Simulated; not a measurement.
# Si2Eu6, r2SCAN: a self-consistent calculation at fixed positions

Program: an electronic-structure code (development build), plane waves with its own PAW datasets. The cell is a known structure type with other elements put in, at an estimated volume. It was generated, and needn't be a real material.

## Input

Lengths are in Å, energies in eV and positions fractional. Keys for the starting density, mixing and convergence are left out.

```yaml
crystal:
  lattice:
    - [5.56295, 0.0, 0.0]
    - [-2.781475, 4.817659, 0.0]
    - [0.0, 0.0, 9.820444]
  atoms:
    - { symbol: Si, position: [0.3333, 0.6667, 0.25] }
    - { symbol: Si, position: [0.6666, 0.3333, 0.75] }
    - { symbol: Eu, position: [0.0, 0.0, 0.25] }
    - { symbol: Eu, position: [0.0, 0.0, 0.75] }
    - { symbol: Eu, position: [0.3333, 0.6667, 0.583] }
    - { symbol: Eu, position: [0.6666, 0.3333, 0.083] }
    - { symbol: Eu, position: [0.3333, 0.6667, 0.917] }
    - { symbol: Eu, position: [0.6667, 0.3334, 0.417] }
kpoints:
  mp_grid: { grid: [4, 4, 2], shift: [0.0, 0.0, 0.5] }
magnetization:
  spin_polarized: false
scf:
  occupations: { method: fermi_dirac }
  lower_state_search: standard
hamiltonian:
  pseudopotentials: { kind: paw }
  xc: r2scan
basis:
  ecutwfc: 500
```

## Result

- Free energy: -53915.6342 eV per cell, -6739.4543 eV per atom (its zero depends on the PAW datasets)
- Energy extrapolated to zero smearing: -53915.1785 eV per cell
- Valence electrons: 110
- k-points at the start of the run: 16
- Spin: not polarised

Electrons near each atom are the smooth valence density's integral over a sphere (radii in Å: Si 1.40, Eu 1.40). The spheres may overlap, only waves up to 11 Å⁻¹ are summed, and the values aren't ionic charges.

| Atom | Electrons |
|---|---|
| Si 1 | 3.02 |
| Si 2 | 3.02 |
| Eu 3 | 14.69 |
| Eu 4 | 14.69 |
| Eu 5 | 14.73 |
| Eu 6 | 14.73 |
| Eu 7 | 14.74 |
| Eu 8 | 14.74 |

Long-wave Fourier components of the smooth valence density, as its integral over the cell times exp(-iG·r), in electrons:

| h k l | d, Å | Re | Im |
|---|---|---|---|
| 0 0 2 | 4.910 | -4.92 | 0.01 |
| 0 1 0 | 4.818 | -2.45 | 0.00 |
| 1 0 0 | 4.818 | -2.43 | 0.00 |
| 1 -1 0 | 4.818 | -2.44 | 0.00 |
| 0 1 1 | 4.325 | -17.4 | 0.00 |
| 0 1 -1 | 4.325 | 17.5 | 0.00 |
| 1 0 1 | 4.325 | 17.5 | 0.00 |
| 1 0 -1 | 4.325 | -17.5 | -0.01 |
| 1 -1 1 | 4.325 | -17.5 | -0.01 |
| 1 -1 -1 | 4.325 | 17.5 | 0.01 |
| 0 1 2 | 3.439 | -30.4 | 0.01 |
| 0 1 -2 | 3.439 | -30.4 | -0.01 |
| 1 0 2 | 3.439 | -30.4 | 0.04 |
| 1 0 -2 | 3.439 | -30.4 | 0.01 |

This state isn't known to be the ground state.
